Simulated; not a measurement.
# Cd2P8, a composed functional: a self-consistent calculation at fixed positions

Program: an electronic-structure code (development build), plane waves with its own PAW datasets. The cell is strained, with displaced atoms. It was generated, and needn't be a real material.

## Input

Lengths are in Å, energies in eV and positions fractional. Keys for the starting density, mixing and convergence are left out.

```yaml
crystal:
  lattice:
    - [5.374102, 0.093678, 0.07202]
    - [0.092256, 5.219666, 0.064142]
    - [1.38846, 0.11578, 7.559897]
  atoms:
    - { symbol: Cd, position: [0.005309, 0.981696, 0.997954] }
    - { symbol: Cd, position: [0.99861, 0.499201, 0.484506] }
    - { symbol: P, position: [0.275002, 0.307532, 0.765997] }
    - { symbol: P, position: [0.739998, 0.815059, 0.738086] }
    - { symbol: P, position: [0.733483, 0.697457, 0.245898] }
    - { symbol: P, position: [0.246766, 0.186975, 0.247604] }
    - { symbol: P, position: [0.406152, 0.922723, 0.398101] }
    - { symbol: P, position: [0.580349, 0.388401, 0.097743] }
    - { symbol: P, position: [0.599725, 0.104216, 0.597552] }
    - { symbol: P, position: [0.41778, 0.605162, 0.896819] }
kpoints:
  mp_grid: { grid: [4, 4, 3], shift: [0.5, 0.5, 0.5] }
magnetization:
  spin_polarized: false
scf:
  occupations: { method: fermi_dirac, width: 0.0921 }
  lower_state_search: "off"
hamiltonian:
  pseudopotentials: { kind: paw }
  xc: { exchange: slater, correlation: pbe }
basis:
  ecutwfc: 420
```

## Result

- Free energy: -21811.1135 eV per cell, -2181.1113 eV per atom (its zero depends on the PAW datasets)
- Energy extrapolated to zero smearing: -21811.1076 eV per cell
- Valence electrons: 80
- k-points at the start of the run: 24
- Spin: not polarised

Electrons near each atom are the smooth valence density's integral over a sphere (radii in Å: Cd 1.40, P 1.39). The spheres may overlap, only waves up to 11 Å⁻¹ are summed, and the values aren't ionic charges.

| Atom | Electrons |
|---|---|
| Cd 1 | 18.69 |
| Cd 2 | 18.67 |
| P 3 | 4.65 |
| P 4 | 4.75 |
| P 5 | 4.55 |
| P 6 | 4.78 |
| P 7 | 4.85 |
| P 8 | 4.69 |
| P 9 | 4.87 |
| P 10 | 4.84 |

Long-wave Fourier components of the smooth valence density, as its integral over the cell times exp(-iG·r), in electrons:

| h k l | d, Å | Re | Im |
|---|---|---|---|
| 0 0 1 | 7.539 | 0.33 | -1.55 |
| 1 0 0 | 5.271 | 21.6 | -0.34 |
| 0 1 0 | 5.216 | 0.70 | 1.31 |
| 1 0 1 | 4.774 | -0.58 | -3.16 |
| 0 1 1 | 4.338 | 24.1 | 3.12 |
| 0 1 -1 | 4.242 | 24.5 | 0.32 |
| 1 0 -1 | 3.974 | 0.09 | 0.47 |
| 0 0 2 | 3.769 | 23.2 | 3.36 |
| 1 1 0 | 3.764 | -6.22 | 1.41 |
| 1 -1 0 | 3.653 | 5.94 | -2.46 |
| 1 1 1 | 3.599 | 28.7 | 3.43 |
| 1 -1 1 | 3.450 | 28.7 | -0.36 |
| 1 0 2 | 3.392 | 32.2 | 2.79 |
| 1 1 -1 | 3.176 | 36.8 | -0.55 |

This state isn't known to be the ground state.
